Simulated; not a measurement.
# SeRhMn3, BLYP with spin-orbit coupling: a self-consistent calculation at fixed positions

Program: an electronic-structure code (development build), plane waves with its own PAW datasets. The cell is a known structure type with other elements put in, at an estimated volume. It was generated, and needn't be a real material.

## Input

Lengths are in Å, energies in eV and positions fractional. Keys for the starting density, mixing and convergence are left out.

```yaml
crystal:
  lattice:
    - [4.257628, 0.0, 0.0]
    - [0.0, 4.257628, 0.0]
    - [0.0, 0.0, 4.257628]
  atoms:
    - { symbol: Se, position: [0.0, 0.0, 0.0] }
    - { symbol: Rh, position: [0.5, 0.5, 0.5], spin: 1, spin_axis: [0.0, 0.0, 1.0] }
    - { symbol: Mn, position: [0.0, 0.5, 0.5], spin: -4.5, spin_axis: [0.0, 0.0, 1.0] }
    - { symbol: Mn, position: [0.5, 0.0, 0.5], spin: 4.5, spin_axis: [0.0, 0.0, 1.0] }
    - { symbol: Mn, position: [0.5, 0.5, 0.0], spin: -4.5, spin_axis: [0.0, 0.0, 1.0] }
kpoints:
  mp_grid: { grid: [4, 4, 4], shift: [0.0, 0.0, 0.0] }
magnetization:
  noncollinear: true
  spin_orbit: true
scf:
  occupations: { method: fermi_dirac, width: 0.0234 }
hamiltonian:
  pseudopotentials: { kind: paw_fr }
  xc: blyp
basis:
  ecutwfc: 420
```

## Result

- Free energy: -23611.3665 eV per cell, -4722.2733 eV per atom (its zero depends on the PAW datasets)
- Energy extrapolated to zero smearing: -23611.3622 eV per cell
- Valence electrons: 78
- k-points at the start of the run: 27
- Spin: spinor wavefunctions
- Total spin moment of the cell: about (0.0, 0.0, -3.3) μB

Electrons near each atom are the smooth valence density's integral over a sphere (radii in Å: Se 1.40, Rh 1.40, Mn 1.40). The spheres may overlap, only waves up to 11 Å⁻¹ are summed, and the values aren't ionic charges. The spin moments are the program's own, under a smooth weight round each atom that overlaps its neighbours', so an atom can show some of a neighbour's spin and they needn't add up to the total.

| Atom | Electrons | Spin moment (x, y, z), μB |
|---|---|---|
| Se 1 | 14.91 | 0.00, 0.00, -0.03 |
| Rh 2 | 17.85 | 0.00, 0.00, -0.16 |
| Mn 3 | 14.99 | 0.00, 0.00, -3.03 |
| Mn 4 | 14.98 | 0.00, 0.00, 3.15 |
| Mn 5 | 14.99 | 0.00, 0.00, -3.03 |

Long-wave Fourier components of the smooth valence density, as its integral over the cell times exp(-iG·r), in electrons:

| h k l | d, Å | Re | Im |
|---|---|---|---|
| 0 0 1 | 4.258 | -12.7 | 0.00 |
| 0 1 0 | 4.258 | -12.7 | 0.00 |
| 1 0 0 | 4.258 | -12.7 | 0.00 |
| 0 1 1 | 3.011 | 11.3 | 0.00 |
| 0 1 -1 | 3.011 | 11.3 | 0.00 |
| 1 0 1 | 3.011 | 11.3 | 0.00 |
| 1 0 -1 | 3.011 | 11.3 | 0.00 |
| 1 1 0 | 3.011 | 11.3 | 0.00 |
| 1 -1 0 | 3.011 | 11.3 | 0.00 |
| 1 1 1 | 2.458 | 27.8 | 0.00 |
| 1 1 -1 | 2.458 | 27.8 | 0.00 |
| 1 -1 1 | 2.458 | 27.8 | 0.00 |
| 1 -1 -1 | 2.458 | 27.8 | 0.00 |
| 0 0 2 | 2.129 | 39.6 | 0.00 |

This state isn't known to be the ground state.
